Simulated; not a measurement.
# CrCo, PBE with spin-orbit coupling: a self-consistent calculation at fixed positions

Program: an electronic-structure code (development build), plane waves with its own PAW datasets. The cell is a known structure type with other elements put in, at an estimated volume. It was generated, and needn't be a real material.

## Input

Lengths are in Å, energies in eV and positions fractional. Keys for the starting density, mixing and convergence are left out.

```yaml
crystal:
  lattice:
    - [2.55925784, 0.0, 0.0]
    - [-1.27962892, 2.2163823, 0.0]
    - [0.0, 0.0, 4.1459977]
  atoms:
    - { symbol: Cr, position: [0.333333333, 0.666666667, 0.25], spin: 1.96, spin_axis: [0.0, 0.0, 1.0] }
    - { symbol: Co, position: [0.666666667, 0.333333333, 0.75], spin: 1.96, spin_axis: [0.86603, 0.0, 0.5] }
kpoints:
  mp_grid: { grid: [8, 8, 4], shift: [0.0, 0.0, 0.0] }
magnetization:
  noncollinear: true
  spin_orbit: true
scf:
  occupations: { method: fermi_dirac, width: 0.1152 }
hamiltonian:
  pseudopotentials: { kind: paw_fr }
  xc: pbe
basis:
  ecutwfc: 420
```

## Result

The moments were held by a constraint that the input above leaves out: spin_locking {"lock_directions": true}.

- Free energy: -8504.0186 eV per cell, -4252.0093 eV per atom (its zero depends on the PAW datasets)
- Energy extrapolated to zero smearing: -8503.9601 eV per cell
- Valence electrons: 31
- k-points at the start of the run: 144
- Spin: spinor wavefunctions
- Total spin moment of the cell: about (0.3, 0.0, 0.2) μB

Electrons near each atom are the smooth valence density's integral over a sphere (radii in Å: Cr 1.40, Co 1.39). The spheres may overlap, only waves up to 11 Å⁻¹ are summed, and the values aren't ionic charges. The spin moments are the program's own, under a smooth weight round each atom that overlaps its neighbours', so an atom can show some of a neighbour's spin and they needn't add up to the total.

| Atom | Electrons | Spin moment (x, y, z), μB |
|---|---|---|
| Cr 1 | 13.80 | 0.00, 0.00, 0.00 |
| Co 2 | 17.02 | 0.29, 0.00, 0.17 |

Long-wave Fourier components of the smooth valence density, as its integral over the cell times exp(-iG·r), in electrons:

| h k l | d, Å | Re | Im |
|---|---|---|---|
| 0 0 1 | 4.146 | 0.00 | 3.20 |
| 1 0 0 | 2.216 | -8.80 | 2.68 |
| 1 -1 0 | 2.216 | -8.80 | -2.68 |
| 0 1 0 | 2.216 | -8.80 | -2.68 |
| 0 0 2 | 2.073 | -16.6 | 0.00 |
| 1 0 1 | 1.955 | -13.6 | -1.48 |
| 1 0 -1 | 1.955 | 13.6 | 1.48 |
| 1 -1 1 | 1.955 | 13.6 | -1.48 |
| 1 -1 -1 | 1.955 | -13.6 | 1.48 |
| 0 1 1 | 1.955 | 13.6 | -1.48 |
| 0 1 -1 | 1.955 | -13.6 | 1.48 |
| 1 0 2 | 1.514 | 5.84 | -2.24 |
| 1 0 -2 | 1.514 | 5.84 | -2.24 |
| 1 -1 2 | 1.514 | 5.84 | 2.24 |
